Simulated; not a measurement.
# As2Sm2Te, PBE +U: a self-consistent calculation at fixed positions

Program: an electronic-structure code (development build), plane waves with its own PAW datasets. The cell is a known structure type with other elements put in, at an estimated volume. It was generated, and needn't be a real material.

## Input

Lengths are in Å, energies in eV and positions fractional. Keys for the starting density, mixing and convergence are left out.

```yaml
crystal:
  lattice:
    - [0.0, 4.322708, 0.0]
    - [4.322708, 0.0, 0.0]
    - [2.161354, 2.161354, -6.840891]
  atoms:
    - { symbol: As, position: [0.25, 0.75, 0.5] }
    - { symbol: As, position: [0.75, 0.25, 0.5] }
    - { symbol: Sm, position: [0.33996, 0.33996, 0.32008], spin: 5, spin_axis: [1.0, 0.0, 0.0] }
    - { symbol: Sm, position: [0.66004, 0.66004, 0.67992], spin: 5, spin_axis: [-0.5, 0.86602, 0.0] }
    - { symbol: Te, position: [0.0, 0.0, 0.0] }
kpoints:
  mp_grid: { grid: [5, 5, 3], shift: [0.0, 0.0, 0.5] }
magnetization:
  noncollinear: true
  spin_orbit: false
scf:
  occupations: { method: fermi_dirac, width: 0.0642 }
hamiltonian:
  pseudopotentials: { kind: paw }
  xc: pbe
  hubbard:
    projectors: all-electron-ortho-atomic
    sites: [{ species: Sm, l: f, u_eff: 6.23 }]
basis:
  ecutwfc: 420
```

## Result

- Free energy: -33177.8934 eV per cell, -6635.5787 eV per atom (its zero depends on the PAW datasets)
- Energy extrapolated to zero smearing: -33177.8685 eV per cell
- Valence electrons: 78
- k-points at the start of the run: 75
- Spin: spinor wavefunctions
- Total spin moment of the cell: about (5.5, 9.5, 0.0) μB

Electrons near each atom are the smooth valence density's integral over a sphere (radii in Å: As 1.40, Sm 1.40, Te 1.40). The spheres may overlap, only waves up to 11 Å⁻¹ are summed, and the values aren't ionic charges. The spin moments are the program's own, under a smooth weight round each atom that overlaps its neighbours', so an atom can show some of a neighbour's spin and they needn't add up to the total.

| Atom | Electrons | Spin moment (x, y, z), μB |
|---|---|---|
| As 1 | 14.61 | 0.01, 0.02, 0.00 |
| As 2 | 14.61 | 0.01, 0.02, 0.00 |
| Sm 3 | 14.33 | 2.66, 4.61, 0.00 |
| Sm 4 | 14.33 | 2.67, 4.61, 0.00 |
| Te 5 | 13.97 | -0.06, -0.10, 0.00 |

Eigenvalues of the Hubbard occupation matrices (spin and orbital together):

- Sm 3 4f: 0.00 0.00 0.00 0.01 0.01 0.01 0.01 0.01 0.92 0.93 0.93 0.97 0.98 0.98
- Sm 4 4f: 0.00 0.00 0.00 0.01 0.01 0.01 0.01 0.01 0.92 0.93 0.93 0.97 0.98 0.98

Long-wave Fourier components of the smooth valence density, as its integral over the cell times exp(-iG·r), in electrons:

| h k l | d, Å | Re | Im |
|---|---|---|---|
| 0 0 1 | 6.841 | -25.1 | 0.00 |
| 0 1 0 | 4.122 | -0.17 | 0.00 |
| 0 1 1 | 4.122 | -0.17 | 0.00 |
| 1 0 0 | 4.122 | -0.17 | 0.00 |
| 1 0 1 | 4.122 | -0.17 | 0.00 |
| 0 0 2 | 3.420 | 19.7 | 0.00 |
| 0 1 2 | 3.137 | 28.0 | 0.00 |
| 0 1 -1 | 3.137 | 28.0 | 0.00 |
| 1 0 2 | 3.137 | 28.0 | 0.00 |
| 1 0 -1 | 3.137 | 28.0 | 0.00 |
| 1 1 1 | 3.057 | 6.93 | 0.00 |
| 1 -1 0 | 3.057 | 6.93 | 0.00 |
| 1 1 0 | 2.791 | 20.9 | 0.00 |
| 1 1 2 | 2.791 | 20.9 | 0.00 |

This state isn't known to be the ground state. An open f shell has many self-consistent states, and a run often ends in a higher one.
